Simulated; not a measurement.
# Mg2O8Cr4, a composed functional: a self-consistent calculation at fixed positions

Program: an electronic-structure code (development build), plane waves with its own PAW datasets. The cell matches entry 1533115 of the Crystallography Open Database, at 1.033 times its volume per atom.

## Input

Lengths are in Å, energies in eV and positions fractional. Keys for the starting density, mixing and convergence are left out.

```yaml
crystal:
  lattice:
    - [-2.977842, 2.977842, 4.203326]
    - [2.977842, -2.977842, 4.203326]
    - [2.977842, 2.977842, -4.203326]
  atoms:
    - { symbol: Mg, position: [0.875, 0.125, 0.75] }
    - { symbol: Mg, position: [0.125, 0.875, 0.25] }
    - { symbol: O, position: [0.2598, 0.7415, 0.5183] }
    - { symbol: O, position: [0.7415, 0.7232, 0.4817] }
    - { symbol: O, position: [0.7232, 0.7415, 0.9817] }
    - { symbol: O, position: [0.7415, 0.2598, 0.0183] }
    - { symbol: O, position: [0.7402, 0.2585, 0.4817] }
    - { symbol: O, position: [0.2585, 0.7402, 0.9817] }
    - { symbol: O, position: [0.2768, 0.2585, 0.0183] }
    - { symbol: O, position: [0.2585, 0.2768, 0.5183] }
    - { symbol: Cr, position: [0.5, 0.5, 0.0] }
    - { symbol: Cr, position: [0.5, 0.0, 0.0] }
    - { symbol: Cr, position: [0.0, 0.5, 0.5] }
    - { symbol: Cr, position: [0.5, 0.5, 0.5] }
kpoints:
  mp_grid: { grid: [4, 4, 4], shift: [0.0, 0.0, 0.0] }
magnetization:
  spin_polarized: false
scf:
  occupations: { method: methfessel_paxton, width: 0.0131 }
  lower_state_search: "off"
hamiltonian:
  pseudopotentials: { kind: paw }
  xc: { exchange: pbe, correlation: pbe }
total_charge: -1
basis:
  ecutwfc: 420
```

## Result

- Free energy: -21892.6109 eV per cell, -1563.7579 eV per atom (its zero depends on the PAW datasets)
- Energy extrapolated to zero smearing: -21892.6106 eV per cell
- Valence electrons: 125
- k-points at the start of the run: 13
- Spin: not polarised

Electrons near each atom are the smooth valence density's integral over a sphere (radii in Å: Mg 1.40, O 0.95, Cr 1.40). The spheres may overlap, only waves up to 11 Å⁻¹ are summed, and the values aren't ionic charges.

| Atom | Electrons |
|---|---|
| Mg 1 | 9.94 |
| Mg 2 | 9.94 |
| O 3 | 5.75 |
| O 4 | 5.75 |
| O 5 | 5.75 |
| O 6 | 5.75 |
| O 7 | 5.75 |
| O 8 | 5.75 |
| O 9 | 5.75 |
| O 10 | 5.75 |
| Cr 11 | 13.97 |
| Cr 12 | 13.97 |
| Cr 13 | 13.97 |
| Cr 14 | 13.97 |

Long-wave Fourier components of the smooth valence density, as its integral over the cell times exp(-iG·r), in electrons:

| h k l | d, Å | Re | Im |
|---|---|---|---|
| 0 1 0 | 4.860 | -15.1 | 0.00 |
| 0 1 -1 | 4.860 | 15.1 | 0.00 |
| 1 0 0 | 4.860 | -15.1 | 0.00 |
| 1 0 -1 | 4.860 | -15.1 | 0.00 |
| 1 -1 1 | 2.978 | -14.6 | 0.00 |
| 1 -1 -1 | 2.978 | 14.6 | 0.00 |
| 0 2 -1 | 2.975 | -14.5 | 0.00 |
| 1 1 0 | 2.975 | 14.5 | 0.00 |
| 1 1 -2 | 2.975 | -14.5 | 0.00 |
| 2 0 -1 | 2.975 | 14.5 | 0.00 |
| 0 1 1 | 2.539 | 25.0 | 0.00 |
| 0 1 -2 | 2.539 | -25.0 | 0.00 |
| 1 0 1 | 2.539 | -25.0 | 0.00 |
| 1 0 -2 | 2.539 | -25.0 | 0.00 |

This state isn't known to be the ground state.
